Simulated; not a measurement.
# W2Al2B2, PBE with spin-orbit coupling: a self-consistent calculation at fixed positions

Program: an electronic-structure code (development build), plane waves with its own PAW datasets. The cell is strained, with displaced atoms. It was generated, and needn't be a real material.

## Input

Lengths are in Å, energies in eV and positions fractional. Keys for the starting density, mixing and convergence are left out.

```yaml
crystal:
  lattice:
    - [3.210943, 0.033976, 0.022531]
    - [1.531685, -7.098879, -0.020475]
    - [-0.02183, -0.014161, -3.248662]
  atoms:
    - { symbol: W, position: [0.895064, 0.174772, 0.745956], spin: 1, spin_axis: [-0.00672, -0.00436, -0.99997] }
    - { symbol: W, position: [0.089813, 0.822253, 0.256887], spin: 1, spin_axis: [-0.00672, -0.00436, -0.99997] }
    - { symbol: Al, position: [0.307678, 0.409144, 0.240953] }
    - { symbol: Al, position: [0.706927, 0.593827, 0.764987] }
    - { symbol: B, position: [0.46947, 0.070399, 0.238395] }
    - { symbol: B, position: [0.514665, 0.926942, 0.766651] }
kpoints:
  mp_grid: { grid: [6, 3, 6], shift: [0.0, 0.5, 0.5] }
magnetization:
  noncollinear: true
  spin_orbit: true
scf:
  occupations: { method: gaussian, width: 0.0396 }
hamiltonian:
  pseudopotentials: { kind: paw_fr }
  xc: pbe
basis:
  ecutwfc: 420
```

## Result

- Free energy: -22207.1154 eV per cell, -3701.1859 eV per atom (its zero depends on the PAW datasets)
- Energy extrapolated to zero smearing: -22207.1149 eV per cell
- Valence electrons: 40
- k-points at the start of the run: 108
- Spin: spinor wavefunctions, with every site's spin moment under 0.01 μB

Electrons near each atom are the smooth valence density's integral over a sphere (radii in Å: W 1.40, Al 1.40, B 1.15). The spheres may overlap, only waves up to 11 Å⁻¹ are summed, and the values aren't ionic charges.

| Atom | Electrons |
|---|---|
| W 1 | 12.59 |
| W 2 | 12.61 |
| Al 3 | 2.42 |
| Al 4 | 2.45 |
| B 5 | 3.15 |
| B 6 | 3.16 |

Long-wave Fourier components of the smooth valence density, as its integral over the cell times exp(-iG·r), in electrons:

| h k l | d, Å | Re | Im |
|---|---|---|---|
| 0 1 0 | 7.114 | 11.9 | 0.18 |
| 0 2 0 | 3.557 | -7.61 | -0.18 |
| 0 0 1 | 3.248 | -0.15 | 0.00 |
| 1 0 0 | 3.146 | 9.35 | 0.48 |
| 1 1 0 | 3.118 | 10.4 | 0.63 |
| 0 1 1 | 2.965 | 11.2 | 0.03 |
| 0 1 -1 | 2.945 | -11.2 | -0.20 |
| 1 -1 0 | 2.685 | -3.39 | -0.18 |
| 1 2 0 | 2.633 | -1.59 | -0.17 |
| 0 2 1 | 2.409 | 7.70 | 0.08 |
| 0 2 -1 | 2.389 | -6.92 | -0.18 |
| 0 3 0 | 2.372 | -9.91 | -0.28 |
| 1 0 -1 | 2.277 | 5.48 | 0.32 |
| 1 1 -1 | 2.262 | -5.54 | -0.37 |

This state isn't known to be the ground state.
